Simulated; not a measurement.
# Si4Cd4La2, PBE: a self-consistent calculation at fixed positions

Program: an electronic-structure code (development build), plane waves with its own PAW datasets. The cell is a known structure type with other elements put in, then strained and with its atoms displaced. It was generated, and needn't be a real material.

## Input

Lengths are in Å, energies in eV and positions fractional. Keys for the starting density, mixing and convergence are left out.

```yaml
crystal:
  lattice:
    - [-0.008993, 4.360402, -0.002631]
    - [4.456228, -0.00919, -0.002543]
    - [2.229933, 2.182283, -11.095927]
  atoms:
    - { symbol: Si, position: [0.576087, 0.37899, 0.287366] }
    - { symbol: Si, position: [0.402988, 0.623722, 0.71343] }
    - { symbol: Cd, position: [0.026456, 0.70229, 0.546659] }
    - { symbol: Cd, position: [0.029081, 0.322712, 0.424402] }
    - { symbol: Cd, position: [0.466594, 0.174871, 0.577353] }
    - { symbol: Cd, position: [0.547132, 0.851314, 0.424417] }
    - { symbol: La, position: [0.130015, 0.874436, 0.17885] }
    - { symbol: La, position: [0.854461, 0.108167, 0.827171] }
    - { symbol: Si, position: [0.751208, 0.451693, 0.061871] }
    - { symbol: Si, position: [0.291791, 0.498764, 0.935941] }
kpoints:
  mp_grid: { grid: [4, 4, 2], shift: [0.5, 0.5, 0.0] }
magnetization:
  spin_polarized: false
scf:
  occupations: { method: fermi_dirac }
  lower_state_search: "off"
hamiltonian:
  pseudopotentials: { kind: paw }
  xc: pbe
basis:
  ecutwfc: 420
```

## Result

- Free energy: -48061.3294 eV per cell, -4806.1329 eV per atom (its zero depends on the PAW datasets)
- Energy extrapolated to zero smearing: -48061.2579 eV per cell
- Valence electrons: 118
- k-points at the start of the run: 16
- Spin: not polarised

Electrons near each atom are the smooth valence density's integral over a sphere (radii in Å: Si 1.40, Cd 1.40, La 1.40). The spheres may overlap, only waves up to 11 Å⁻¹ are summed, and the values aren't ionic charges.

| Atom | Electrons |
|---|---|
| Si 1 | 3.37 |
| Si 2 | 3.29 |
| Cd 3 | 19.14 |
| Cd 4 | 19.13 |
| Cd 5 | 19.05 |
| Cd 6 | 19.17 |
| La 7 | 8.19 |
| La 8 | 8.17 |
| Si 9 | 3.22 |
| Si 10 | 3.24 |

Long-wave Fourier components of the smooth valence density, as its integral over the cell times exp(-iG·r), in electrons:

| h k l | d, Å | Re | Im |
|---|---|---|---|
| 0 0 1 | 11.093 | -55.8 | -3.18 |
| 0 0 2 | 5.547 | 34.5 | 4.77 |
| 0 1 1 | 4.370 | 3.07 | -0.04 |
| 0 1 0 | 4.368 | 7.18 | -0.57 |
| 1 0 1 | 4.279 | 0.78 | 0.86 |
| 1 0 0 | 4.277 | 4.56 | -4.02 |
| 0 1 2 | 3.819 | 1.32 | 1.79 |
| 0 1 -1 | 3.815 | -8.39 | -2.26 |
| 1 0 2 | 3.758 | -7.83 | 1.14 |
| 1 0 -1 | 3.754 | 3.18 | 7.50 |
| 0 0 3 | 3.698 | -22.9 | -2.63 |
| 0 1 3 | 3.146 | -5.81 | -6.05 |
| 0 1 -2 | 3.143 | -5.64 | 3.55 |
| 1 -1 0 | 3.123 | -17.9 | 0.69 |

This state isn't known to be the ground state.
